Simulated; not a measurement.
# Fe2O4H2, ωPBEh: a self-consistent calculation at fixed positions

Program: an electronic-structure code (development build), plane waves with its own PAW datasets. The cell matches entry 1011088 of the Crystallography Open Database, at 1.028 times its volume per atom.

## Input

Lengths are in Å, energies in eV and positions fractional. Keys for the starting density, mixing and convergence are left out.

```yaml
crystal:
  lattice:
    - [-3.90565169, 0.0, 0.0]
    - [0.0, -6.2571164, 1.54409485]
    - [0.0, 6.2571164, 1.54409485]
  atoms:
    - { symbol: Fe, position: [0.75, 0.19, 0.81] }
    - { symbol: Fe, position: [0.25, 0.81, 0.19] }
    - { symbol: O, position: [0.75, 0.81, 0.19] }
    - { symbol: O, position: [0.25, 0.19, 0.81] }
    - { symbol: O, position: [0.75, 0.577, 0.423] }
    - { symbol: O, position: [0.25, 0.423, 0.577] }
    - { symbol: H, position: [0.0, 0.0, 0.0] }
    - { symbol: H, position: [0.5, 0.0, 0.0] }
kpoints:
  mp_grid: { grid: [3, 4, 4], shift: [0, 0, 0] }
magnetization:
  spin_polarized: false
scf:
  occupations: { method: fermi_dirac, width: 0.0162 }
hamiltonian:
  pseudopotentials: { kind: paw }
  xc: wpbeh
basis:
  ecutwfc: 420
```

## Result

The hybrid ran on the mesh above. Its free energy and density were then corrected to a 5×6×6 mesh, by adding the change that a PBE run showed between the two meshes.

- Free energy: -11247.2423 eV per cell, -1405.9053 eV per atom (its zero depends on the PAW datasets)
- Valence electrons: 58
- k-points at the start of the run: 14
- Spin: not polarised

Electrons near each atom are the smooth valence density's integral over a sphere (radii in Å: Fe 1.40, O 0.95, H 0.66). The spheres may overlap, only waves up to 11 Å⁻¹ are summed, and the values aren't ionic charges.

| Atom | Electrons |
|---|---|
| Fe 1 | 15.85 |
| Fe 2 | 15.85 |
| O 3 | 5.65 |
| O 4 | 5.65 |
| O 5 | 5.45 |
| O 6 | 5.45 |
| H 7 | 0.28 |
| H 8 | 0.28 |

Long-wave Fourier components of the smooth valence density, as its integral over the cell times exp(-iG·r), in electrons:

| h k l | d, Å | Re | Im |
|---|---|---|---|
| 0 1 -1 | 6.257 | -21.3 | 0.00 |
| 1 1 -1 | 3.313 | 17.4 | 0.00 |
| 1 -1 1 | 3.313 | -17.4 | 0.00 |
| 0 2 -2 | 3.129 | -0.37 | 0.00 |
| 0 0 1 | 2.998 | 4.42 | 0.00 |
| 0 1 0 | 2.998 | 4.42 | 0.00 |
| 0 1 -2 | 2.482 | -25.4 | 0.00 |
| 0 2 -1 | 2.482 | -25.4 | 0.00 |
| 1 2 -2 | 2.442 | -5.30 | 0.00 |
| 1 -2 2 | 2.442 | 5.30 | 0.00 |
| 1 0 1 | 2.378 | -7.87 | 0.00 |
| 1 0 -1 | 2.378 | 7.87 | 0.00 |
| 1 1 0 | 2.378 | 7.87 | 0.00 |
| 1 -1 0 | 2.378 | -7.87 | 0.00 |

This state isn't known to be the ground state.
